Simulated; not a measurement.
# Cl8Rb4Mn2, a composed functional: a self-consistent calculation at fixed positions

Program: an electronic-structure code (development build), plane waves with its own PAW datasets. The cell is a slab in vacuum. It was generated, and needn't be a real material.

## Input

Lengths are in Å, energies in eV and positions fractional. Keys for the starting density, mixing and convergence are left out.

```yaml
crystal:
  lattice:
    - [4.965175, 0.0, 0.0]
    - [2.361015, 8.634063, 0.0]
    - [0.0, 0.0, 18.636558]
  atoms:
    - { symbol: Cl, position: [0.149128, 0.698021, 0.021643] }
    - { symbol: Cl, position: [0.091376, 0.914858, 0.271736] }
    - { symbol: Cl, position: [0.800004, 0.46027, 0.201993] }
    - { symbol: Cl, position: [0.702434, 0.677369, 0.455574] }
    - { symbol: Rb, position: [0.322047, 0.349843, 0.072566] }
    - { symbol: Rb, position: [0.25261, 0.556696, 0.328518] }
    - { symbol: Rb, position: [0.580212, 0.832783, 0.13749] }
    - { symbol: Rb, position: [0.518016, 0.04469, 0.399633] }
    - { symbol: Cl, position: [0.962301, 0.097514, 0.108476] }
    - { symbol: Cl, position: [0.877698, 0.297197, 0.366359] }
    - { symbol: Cl, position: [0.437479, 0.19199, 0.230074] }
    - { symbol: Cl, position: [0.345945, 0.406115, 0.49923] }
    - { symbol: Mn, position: [0.915432, 0.208638, 0.240579], spin: 4.5 }
    - { symbol: Mn, position: [0.85523, 0.394446, 0.496334], spin: 4.5 }
kpoints:
  mp_grid: { grid: [4, 2, 1], shift: [0.5, 0.0, 0.0] }
magnetization:
  spin_polarized: true
scf:
  occupations: { method: fermi_dirac, width: 0.0953 }
hamiltonian:
  pseudopotentials: { kind: paw }
  xc:
    exchange: { pbe: { weight: 1.0, kappa: 0.561, mu: 0.218 } }
    correlation: { pbesol: 1.0 }
basis:
  ecutwfc: 420
```

## Result

- Free energy: -29524.2928 eV per cell, -2108.8781 eV per atom (its zero depends on the PAW datasets)
- Energy extrapolated to zero smearing: -29524.2314 eV per cell
- Valence electrons: 122
- k-points at the start of the run: 4
- Spin: collinear
- Total spin moment of the cell: about 0.0 μB

Electrons near each atom are the smooth valence density's integral over a sphere (radii in Å: Cl 1.28, Rb 1.40, Mn 1.40). The spheres may overlap, only waves up to 11 Å⁻¹ are summed, and the values aren't ionic charges. The spin moments are the program's own, from other spheres that don't overlap.

| Atom | Electrons | Spin moment, μB |
|---|---|---|
| Cl 1 | 6.13 | -0.01 |
| Cl 2 | 6.19 | 0.03 |
| Cl 3 | 6.25 | 0.06 |
| Cl 4 | 6.17 | -0.06 |
| Rb 5 | 7.44 | 0.00 |
| Rb 6 | 7.44 | 0.00 |
| Rb 7 | 7.43 | 0.00 |
| Rb 8 | 7.43 | 0.00 |
| Cl 9 | 6.18 | 0.06 |
| Cl 10 | 6.24 | -0.01 |
| Cl 11 | 6.25 | 0.07 |
| Cl 12 | 6.20 | -0.04 |
| Mn 13 | 14.05 | 4.04 |
| Mn 14 | 13.80 | -4.12 |

Long-wave Fourier components of the smooth valence density, as the integral over the cell of the density times exp(-iG·r), in electrons:

| h k l | d, Å | Re | Im |
|---|---|---|---|
| 0 0 1 | 18.637 | -15.3 | -71.1 |
| 0 0 2 | 9.318 | 2.81 | -2.64 |
| 0 1 0 | 8.634 | -13.3 | -26.7 |
| 0 1 1 | 7.834 | -2.82 | 5.71 |
| 0 1 -1 | 7.834 | 35.0 | 15.5 |
| 0 1 2 | 6.333 | -23.6 | 5.37 |
| 0 1 -2 | 6.333 | -19.8 | 12.5 |
| 0 0 3 | 6.212 | -17.8 | -5.78 |
| 0 1 3 | 5.043 | 18.7 | 13.8 |
| 0 1 -3 | 5.043 | -1.69 | 9.79 |
| 1 0 0 | 4.789 | 12.9 | 9.38 |
| 1 1 0 | 4.754 | 5.28 | -12.9 |
| 0 0 4 | 4.659 | 22.8 | 1.45 |
| 1 0 1 | 4.639 | 6.30 | -23.9 |

This state isn't known to be the ground state.
